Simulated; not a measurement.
# Bi4Mo4, PBE: a self-consistent calculation at fixed positions

Program: an electronic-structure code (development build), plane waves with its own PAW datasets. The cell is a known structure type with other elements put in, at an estimated volume. It was generated, and needn't be a real material.

## Input

Lengths are in Å, energies in eV and positions fractional. Keys for the starting density, mixing and convergence are left out.

```yaml
crystal:
  lattice:
    - [5.300518, 0.0, 0.0]
    - [0.0, 4.321725, 0.0]
    - [0.0, 0.0, 8.035632]
  atoms:
    - { symbol: Bi, position: [0.25, 0.5, 0.18132] }
    - { symbol: Bi, position: [0.75, 0.5, 0.81868] }
    - { symbol: Mo, position: [0.25, 0.0, 0.41838] }
    - { symbol: Mo, position: [0.75, 0.0, 0.58162] }
    - { symbol: Bi, position: [0.25, 0.0, 0.75927] }
    - { symbol: Bi, position: [0.75, 0.0, 0.24073] }
    - { symbol: Mo, position: [0.0, 0.5, 0.5] }
    - { symbol: Mo, position: [0.5, 0.5, 0.5] }
kpoints:
  mp_grid: { grid: [4, 4, 3], shift: [0.5, 0.0, 0.5] }
magnetization:
  spin_polarized: false
scf:
  occupations: { method: fermi_dirac }
  lower_state_search: "off"
hamiltonian:
  pseudopotentials: { kind: paw }
  xc: pbe
basis:
  ecutwfc: 420
```

## Result

- Free energy: -69406.5416 eV per cell, -8675.8177 eV per atom (its zero depends on the PAW datasets)
- Energy extrapolated to zero smearing: -69406.4141 eV per cell
- Valence electrons: 116
- k-points at the start of the run: 12
- Spin: not polarised

Electrons near each atom are the smooth valence density's integral over a sphere (radii in Å: Bi 1.40, Mo 1.40). The spheres may overlap, only waves up to 11 Å⁻¹ are summed, and the values aren't ionic charges.

| Atom | Electrons |
|---|---|
| Bi 1 | 12.97 |
| Bi 2 | 12.97 |
| Mo 3 | 13.04 |
| Mo 4 | 13.04 |
| Bi 5 | 12.89 |
| Bi 6 | 12.89 |
| Mo 7 | 13.01 |
| Mo 8 | 13.01 |

Long-wave Fourier components of the smooth valence density, as its integral over the cell times exp(-iG·r), in electrons:

| h k l | d, Å | Re | Im |
|---|---|---|---|
| 0 0 1 | 8.036 | -34.9 | 0.00 |
| 1 0 1 | 4.425 | -8.38 | 0.00 |
| 1 0 -1 | 4.425 | 8.38 | 0.00 |
| 0 1 0 | 4.322 | -0.02 | 0.00 |
| 0 0 2 | 4.018 | -3.29 | 0.00 |
| 0 1 1 | 3.806 | -4.68 | 0.00 |
| 0 1 -1 | 3.806 | -4.68 | 0.00 |
| 1 0 2 | 3.202 | 3.26 | 0.00 |
| 1 0 -2 | 3.202 | -3.26 | 0.00 |
| 1 1 1 | 3.092 | 23.3 | 0.00 |
| 1 1 -1 | 3.092 | -23.3 | 0.00 |
| 1 -1 1 | 3.092 | 23.3 | 0.00 |
| 1 -1 -1 | 3.092 | -23.3 | 0.00 |
| 0 1 2 | 2.943 | -12.5 | 0.00 |

This state isn't known to be the ground state.
